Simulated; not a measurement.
# Sn2S2Se2, a composed functional: a self-consistent calculation at fixed positions

Program: an electronic-structure code (development build), plane waves with its own PAW datasets. The cell is a known structure type with other elements put in, at an estimated volume. It was generated, and needn't be a real material.

## Input

Lengths are in Å, energies in eV and positions fractional. Keys for the starting density, mixing and convergence are left out.

```yaml
crystal:
  lattice:
    - [3.884882, 0.0, 0.0]
    - [0.0, 3.884882, 0.0]
    - [0.0, 0.0, 8.829277]
  atoms:
    - { symbol: Sn, position: [0.0, 0.0, 0.0] }
    - { symbol: Sn, position: [0.5, 0.5, 0.0] }
    - { symbol: S, position: [0.0, 0.5, 0.615] }
    - { symbol: S, position: [0.5, 0.0, 0.385] }
    - { symbol: Se, position: [0.0, 0.5, 0.269] }
    - { symbol: Se, position: [0.5, 0.0, 0.731] }
kpoints:
  mp_grid: { grid: [5, 5, 2], shift: [0.0, 0.0, 0.0] }
magnetization:
  spin_polarized: false
scf:
  occupations: { method: fermi_dirac }
  lower_state_search: "off"
hamiltonian:
  pseudopotentials: { kind: paw }
  xc: { exchange: { slater: 0.75, rpw86: 0.25 }, correlation: lda }
basis:
  ecutwfc: 420
```

## Result

- Free energy: -24496.7809 eV per cell, -4082.7968 eV per atom (its zero depends on the PAW datasets)
- Energy extrapolated to zero smearing: -24496.7099 eV per cell
- Valence electrons: 72
- k-points at the start of the run: 12
- Spin: not polarised

Electrons near each atom are the smooth valence density's integral over a sphere (radii in Å: Sn 1.40, S 1.32, Se 1.40). The spheres may overlap, only waves up to 11 Å⁻¹ are summed, and the values aren't ionic charges.

| Atom | Electrons |
|---|---|
| Sn 1 | 12.46 |
| Sn 2 | 12.46 |
| S 3 | 4.90 |
| S 4 | 4.90 |
| Se 5 | 14.69 |
| Se 6 | 14.69 |

Long-wave Fourier components of the smooth valence density, as its integral over the cell times exp(-iG·r), in electrons:

| h k l | d, Å | Re | Im |
|---|---|---|---|
| 0 0 1 | 8.829 | 14.0 | 0.00 |
| 0 0 2 | 4.415 | -3.31 | 0.00 |
| 0 1 1 | 3.556 | 0.00 | 19.3 |
| 0 1 -1 | 3.556 | 0.00 | -19.3 |
| 1 0 1 | 3.556 | 0.00 | -19.3 |
| 1 0 -1 | 3.556 | 0.00 | 19.3 |
| 0 0 3 | 2.943 | 26.3 | 0.00 |
| 0 1 2 | 2.916 | 0.00 | -0.12 |
| 0 1 -2 | 2.916 | 0.00 | 0.12 |
| 1 0 2 | 2.916 | 0.00 | 0.12 |
| 1 0 -2 | 2.916 | 0.00 | -0.12 |
| 1 1 0 | 2.747 | -9.72 | 0.00 |
| 1 -1 0 | 2.747 | -9.72 | 0.00 |
| 1 1 1 | 2.623 | 19.5 | 0.00 |

This state isn't known to be the ground state.
